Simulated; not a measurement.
# AgO2Fe, PBE0: a self-consistent calculation at fixed positions

Program: an electronic-structure code (development build), plane waves with its own PAW datasets. The cell matches entry 4331398 of the Crystallography Open Database, at 0.979 times its volume per atom.

## Input

Lengths are in Å, energies in eV and positions fractional. Keys for the starting density, mixing and convergence are left out.

```yaml
crystal:
  lattice:
    - [3.017612, 0.0, 0.0]
    - [-1.508806, 2.613331, 0.0]
    - [-1.508806, 0.871107, 6.152856]
  atoms:
    - { symbol: Ag, position: [0.0, 0.0, 0.0] }
    - { symbol: O, position: [0.1112, 0.8888, 0.3336] }
    - { symbol: O, position: [0.8888, 0.1112, 0.6664] }
    - { symbol: Fe, position: [0.5, 0.5, 0.5] }
kpoints:
  mp_grid: { grid: [4, 4, 2], shift: [0, 0, 0] }
magnetization:
  spin_polarized: false
scf:
  occupations: { method: gaussian, width: 0.1495 }
hamiltonian:
  pseudopotentials: { kind: paw }
  xc: pbe0
basis:
  ecutwfc: 420
```

## Result

The hybrid ran on the mesh above. Its free energy and density were then corrected to a 7×7×3 mesh, by adding the change that a PBE run showed between the two meshes.

- Free energy: -13203.8203 eV per cell, -3300.9551 eV per atom (its zero depends on the PAW datasets)
- Valence electrons: 47
- k-points at the start of the run: 14
- Spin: not polarised

Electrons near each atom are the smooth valence density's integral over a sphere (radii in Å: Ag 1.40, O 0.95, Fe 1.40). The spheres may overlap, only waves up to 11 Å⁻¹ are summed, and the values aren't ionic charges.

| Atom | Electrons |
|---|---|
| Ag 1 | 18.16 |
| O 2 | 5.69 |
| O 3 | 5.69 |
| Fe 4 | 16.02 |

Long-wave Fourier components of the smooth valence density, as its integral over the cell times exp(-iG·r), in electrons:

| h k l | d, Å | Re | Im |
|---|---|---|---|
| 0 0 1 | 6.153 | -3.12 | 0.00 |
| 0 0 2 | 3.076 | 19.8 | 0.00 |
| 1 0 0 | 2.587 | 6.98 | 0.00 |
| 0 1 0 | 2.587 | 6.98 | 0.00 |
| 1 -1 -1 | 2.587 | 6.93 | 0.00 |
| 1 0 -1 | 2.514 | 22.3 | 0.00 |
| 1 -1 0 | 2.514 | 22.4 | 0.00 |
| 0 1 1 | 2.514 | 22.3 | 0.00 |
| 1 0 1 | 2.274 | 12.6 | 0.00 |
| 0 1 -1 | 2.274 | 12.6 | 0.00 |
| 1 -1 -2 | 2.274 | 12.7 | 0.00 |
| 1 0 -2 | 2.133 | -5.83 | 0.00 |
| 1 -1 1 | 2.133 | -5.84 | 0.00 |
| 0 1 2 | 2.133 | -5.83 | 0.00 |

This state isn't known to be the ground state.
